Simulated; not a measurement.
# Rb2Br6V2, a composed functional: a self-consistent calculation at fixed positions

Program: an electronic-structure code (development build), plane waves with its own PAW datasets. The cell is a known structure type with other elements put in, at an estimated volume. It was generated, and needn't be a real material.

## Input

Lengths are in Å, energies in eV and positions fractional. Keys for the starting density, mixing and convergence are left out.

```yaml
crystal:
  lattice:
    - [7.289876, 0.0, 0.0]
    - [-3.644938, 6.313223, 0.0]
    - [0.0, 0.0, 6.187762]
  atoms:
    - { symbol: Rb, position: [0.3333, 0.6667, 0.75] }
    - { symbol: Rb, position: [0.6666, 0.3333, 0.25] }
    - { symbol: Br, position: [0.164, 0.328, 0.25] }
    - { symbol: Br, position: [0.836, 0.164, 0.75] }
    - { symbol: Br, position: [0.672, 0.836, 0.25] }
    - { symbol: Br, position: [0.836, 0.672, 0.75] }
    - { symbol: Br, position: [0.164, 0.836, 0.25] }
    - { symbol: Br, position: [0.328, 0.164, 0.75] }
    - { symbol: V, position: [0.0, 0.0, 0.0] }
    - { symbol: V, position: [0.0, 0.0, 0.5] }
kpoints:
  mp_grid: { grid: [2, 2, 2], shift: [0, 0, 0] }
magnetization:
  spin_polarized: false
scf:
  occupations: { method: gaussian, width: 0.078 }
hamiltonian:
  pseudopotentials: { kind: paw }
  xc:
    exchange: pbe
    correlation: pbe
    exx: { coeff: 0.272, omega: 0.19 }
basis:
  ecutwfc: 420
```

## Result

The hybrid ran on the mesh above. Its free energy and density were then corrected to a 3×3×3 mesh, by adding the change that a PBE run showed between the two meshes.

- Free energy: -29084.2581 eV per cell, -2908.4258 eV per atom (its zero depends on the PAW datasets)
- Valence electrons: 86
- k-points at the start of the run: 6
- Spin: not polarised

Electrons near each atom are the smooth valence density's integral over a sphere (radii in Å: Rb 1.40, Br 1.40, V 1.40). The spheres may overlap, only waves up to 11 Å⁻¹ are summed, and the values aren't ionic charges.

| Atom | Electrons |
|---|---|
| Rb 1 | 7.44 |
| Rb 2 | 7.44 |
| Br 3 | 6.18 |
| Br 4 | 6.19 |
| Br 5 | 6.19 |
| Br 6 | 6.18 |
| Br 7 | 6.19 |
| Br 8 | 6.19 |
| V 9 | 12.00 |
| V 10 | 12.00 |

Long-wave Fourier components of the smooth valence density, as its integral over the cell times exp(-iG·r), in electrons:

| h k l | d, Å | Re | Im |
|---|---|---|---|
| 0 1 0 | 6.313 | 22.2 | 0.00 |
| 1 0 0 | 6.313 | 22.2 | 0.00 |
| 1 -1 0 | 6.313 | 22.2 | 0.00 |
| 0 1 1 | 4.419 | -2.39 | 0.00 |
| 0 1 -1 | 4.419 | 2.39 | 0.00 |
| 1 0 1 | 4.419 | 2.57 | 0.00 |
| 1 0 -1 | 4.419 | -2.57 | 0.00 |
| 1 -1 1 | 4.419 | -2.57 | 0.00 |
| 1 -1 -1 | 4.419 | 2.57 | 0.00 |
| 1 1 0 | 3.645 | 21.1 | 0.00 |
| 1 -2 0 | 3.645 | 21.1 | 0.00 |
| 2 -1 0 | 3.645 | 21.2 | 0.01 |
| 0 2 0 | 3.157 | 3.40 | 0.00 |
| 2 0 0 | 3.157 | 3.41 | 0.00 |

This state isn't known to be the ground state.
